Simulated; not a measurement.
# La3Mg3Tl3, a composed functional: a self-consistent calculation at fixed positions

Program: an electronic-structure code (development build), plane waves with its own PAW datasets. The cell matches entry 7222792 of the Crystallography Open Database, at 0.981 times its volume per atom.

## Input

Lengths are in Å, energies in eV and positions fractional. Keys for the starting density, mixing and convergence are left out.

```yaml
crystal:
  lattice:
    - [7.762498, 0.0, 0.0]
    - [-3.881249, 6.722524, 0.0]
    - [0.0, 0.0, 4.747513]
  atoms:
    - { symbol: La, position: [0.42374, 0.0, 0.0] }
    - { symbol: La, position: [0.57626, 0.57626, 0.0] }
    - { symbol: La, position: [0.0, 0.42374, 0.0] }
    - { symbol: Mg, position: [0.7552, 0.0, 0.5] }
    - { symbol: Mg, position: [0.2448, 0.2448, 0.5] }
    - { symbol: Mg, position: [0.0, 0.7552, 0.5] }
    - { symbol: Tl, position: [0.0, 0.0, 0.0] }
    - { symbol: Tl, position: [0.6667, 0.3333, 0.5] }
    - { symbol: Tl, position: [0.3333, 0.6667, 0.5] }
kpoints:
  mp_grid: { grid: [3, 3, 4], shift: [0.0, 0.0, 0.5] }
magnetization:
  spin_polarized: false
scf:
  occupations: { method: fermi_dirac, width: 0.0438 }
  lower_state_search: "off"
hamiltonian:
  pseudopotentials: { kind: paw }
  xc: { exchange: r2scan, correlation: pbesol }
basis:
  ecutwfc: 500
```

## Result

- Free energy: -59032.4386 eV per cell, -6559.1598 eV per atom (its zero depends on the PAW datasets)
- Energy extrapolated to zero smearing: -59032.4382 eV per cell
- Valence electrons: 102
- k-points at the start of the run: 8
- Spin: not polarised

Electrons near each atom are the smooth valence density's integral over a sphere (radii in Å: La 1.40, Mg 1.40, Tl 1.40). The spheres may overlap, only waves up to 11 Å⁻¹ are summed, and the values aren't ionic charges.

| Atom | Electrons |
|---|---|
| La 1 | 8.17 |
| La 2 | 8.17 |
| La 3 | 8.17 |
| Mg 4 | 8.88 |
| Mg 5 | 8.88 |
| Mg 6 | 8.88 |
| Tl 7 | 11.47 |
| Tl 8 | 11.54 |
| Tl 9 | 11.54 |

Long-wave Fourier components of the smooth valence density, as its integral over the cell times exp(-iG·r), in electrons:

| h k l | d, Å | Re | Im |
|---|---|---|---|
| 0 1 0 | 6.723 | 2.90 | 0.00 |
| 1 0 0 | 6.723 | 2.90 | 0.00 |
| 1 -1 0 | 6.723 | 2.89 | 0.00 |
| 0 0 1 | 4.747 | -14.4 | 0.00 |
| 1 1 0 | 3.881 | 12.5 | 5.32 |
| 2 -1 0 | 3.881 | 12.5 | -5.32 |
| 1 -2 0 | 3.881 | 12.5 | 5.32 |
| 0 1 1 | 3.878 | 4.86 | 0.00 |
| 0 1 -1 | 3.878 | 4.86 | 0.00 |
| 1 0 1 | 3.878 | 4.86 | 0.00 |
| 1 0 -1 | 3.878 | 4.86 | 0.00 |
| 1 -1 1 | 3.878 | 4.87 | 0.00 |
| 1 -1 -1 | 3.878 | 4.87 | 0.00 |
| 0 2 0 | 3.361 | 2.58 | 0.00 |

This state isn't known to be the ground state.
